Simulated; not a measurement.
# Te6TiAg, BLYP: a self-consistent calculation at fixed positions

Program: an electronic-structure code (development build), plane waves with its own PAW datasets. The cell is a known structure type with other elements put in, at an estimated volume. It was generated, and needn't be a real material.

## Input

Lengths are in Å, energies in eV and positions fractional. Keys for the starting density, mixing and convergence are left out.

```yaml
crystal:
  lattice:
    - [6.993286, 0.0, 0.0]
    - [-3.334334, 6.148752, 0.0]
    - [-0.170468, -4.061839, 6.529005]
  atoms:
    - { symbol: Te, position: [0.5802, 0.4397, 0.7236] }
    - { symbol: Te, position: [0.4198, 0.5603, 0.2764] }
    - { symbol: Ti, position: [0.5, 0.0, 0.5] }
    - { symbol: Te, position: [0.2685, 0.8775, 0.7277] }
    - { symbol: Te, position: [0.7315, 0.1225, 0.2723] }
    - { symbol: Te, position: [0.8632, 0.1258, 0.7329] }
    - { symbol: Te, position: [0.1368, 0.8742, 0.2671] }
    - { symbol: Ag, position: [0.0, 0.0, 0.0] }
kpoints:
  mp_grid: { grid: [3, 4, 3], shift: [0.5, 0.5, 0.5] }
magnetization:
  spin_polarized: false
scf:
  occupations: { method: methfessel_paxton, width: 0.0481 }
  lower_state_search: "off"
hamiltonian:
  pseudopotentials: { kind: paw }
  xc: blyp
basis:
  ecutwfc: 420
```

## Result

- Free energy: -52093.3479 eV per cell, -6511.6685 eV per atom (its zero depends on the PAW datasets)
- Energy extrapolated to zero smearing: -52093.3479 eV per cell
- Valence electrons: 127
- k-points at the start of the run: 18
- Spin: not polarised

Electrons near each atom are the smooth valence density's integral over a sphere (radii in Å: Te 1.40, Ti 1.40, Ag 1.40). The spheres may overlap, only waves up to 11 Å⁻¹ are summed, and the values aren't ionic charges.

| Atom | Electrons |
|---|---|
| Te 1 | 14.06 |
| Te 2 | 14.06 |
| Ti 3 | 11.47 |
| Te 4 | 14.03 |
| Te 5 | 14.03 |
| Te 6 | 14.04 |
| Te 7 | 14.04 |
| Ag 8 | 17.96 |

Long-wave Fourier components of the smooth valence density, as its integral over the cell times exp(-iG·r), in electrons:

| h k l | d, Å | Re | Im |
|---|---|---|---|
| 0 0 1 | 6.529 | -4.90 | 0.00 |
| 0 1 -1 | 5.857 | -4.45 | 0.00 |
| 1 0 0 | 5.856 | -2.66 | 0.00 |
| 1 -1 0 | 5.763 | 0.59 | 0.00 |
| 0 1 0 | 5.221 | 39.1 | 0.00 |
| 1 0 -1 | 5.220 | 35.0 | 0.00 |
| 1 -1 1 | 5.097 | 36.6 | 0.00 |
| 0 1 -2 | 3.820 | 13.8 | 0.00 |
| 1 0 1 | 3.820 | 19.7 | 0.00 |
| 1 -1 -1 | 3.817 | 14.6 | 0.00 |
| 1 1 -1 | 3.578 | -3.28 | 0.00 |
| 1 -2 1 | 3.496 | -7.35 | 0.00 |
| 2 -1 0 | 3.495 | -10.2 | 0.00 |
| 0 1 1 | 3.312 | 12.9 | 0.00 |

This state isn't known to be the ground state.
